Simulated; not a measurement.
# CrO3Sr, PBE +U: a self-consistent calculation at fixed positions

Program: an electronic-structure code (development build), plane waves with its own PAW datasets. The cell is a known structure type with other elements put in, at an estimated volume. It was generated, and needn't be a real material.

## Input

Lengths are in Å, energies in eV and positions fractional. Keys for the starting density, mixing and convergence are left out.

```yaml
crystal:
  lattice:
    - [3.91551768, 0.0, 0.0]
    - [0.0, 3.91551768, 0.0]
    - [0.0, 0.0, 3.91551768]
  atoms:
    - { symbol: Cr, position: [0.0, 0.0, 0.0], spin: 2.0 }
    - { symbol: O, position: [0.5, 0.0, 0.0] }
    - { symbol: O, position: [0.0, 0.5, 0.0] }
    - { symbol: O, position: [0.0, 0.0, 0.5] }
    - { symbol: Sr, position: [0.5, 0.5, 0.5] }
kpoints:
  mp_grid: { grid: [5, 5, 5], shift: [0.5, 0.5, 0.5] }
magnetization:
  spin_polarized: true
scf:
  occupations: { method: gaussian, width: 0.0418 }
  lower_state_search: "off"
hamiltonian:
  pseudopotentials: { kind: paw }
  xc: pbe
  hubbard:
    projectors: all-electron-ortho-atomic
    sites: [{ species: Cr, l: d, u_eff: 2.72 }]
basis:
  ecutwfc: 420
```

## Result

- Free energy: -8626.2203 eV per cell, -1725.2441 eV per atom (its zero depends on the PAW datasets)
- Energy extrapolated to zero smearing: -8626.2190 eV per cell
- Valence electrons: 42
- k-points at the start of the run: 10
- Spin: collinear
- Total spin moment of the cell: about 2.0 μB

Electrons near each atom are the smooth valence density's integral over a sphere (radii in Å: Cr 1.40, O 0.95, Sr 1.40). The spheres may overlap, only waves up to 11 Å⁻¹ are summed, and the values aren't ionic charges. The spin moments are the program's own, from other spheres that don't overlap.

| Atom | Electrons | Spin moment, μB |
|---|---|---|
| Cr 1 | 14.20 | 1.92 |
| O 2 | 5.68 | -0.10 |
| O 3 | 5.68 | -0.10 |
| O 4 | 5.68 | -0.10 |
| Sr 5 | 8.04 | 0.00 |

Eigenvalues of the Hubbard occupation matrices (spin up; spin down):

- Cr 1 3d: 0.38 0.38 0.85 0.85 0.85; 0.15 0.15 0.15 0.29 0.29

Long-wave Fourier components of the smooth valence density, as its integral over the cell times exp(-iG·r), in electrons:

| h k l | d, Å | Re | Im |
|---|---|---|---|
| 0 0 1 | 3.916 | 9.67 | 0.00 |
| 0 1 0 | 3.916 | 9.67 | 0.00 |
| 1 0 0 | 3.916 | 9.67 | 0.00 |
| 0 1 1 | 2.769 | 8.62 | 0.00 |
| 0 1 -1 | 2.769 | 8.62 | 0.00 |
| 1 0 1 | 2.769 | 8.62 | 0.00 |
| 1 0 -1 | 2.769 | 8.62 | 0.00 |
| 1 1 0 | 2.769 | 8.62 | 0.00 |
| 1 -1 0 | 2.769 | 8.62 | 0.00 |
| 1 1 1 | 2.261 | -6.20 | 0.00 |
| 1 1 -1 | 2.261 | -6.20 | 0.00 |
| 1 -1 1 | 2.261 | -6.20 | 0.00 |
| 1 -1 -1 | 2.261 | -6.20 | 0.00 |
| 0 0 2 | 1.958 | 17.3 | 0.00 |

This state isn't known to be the ground state.
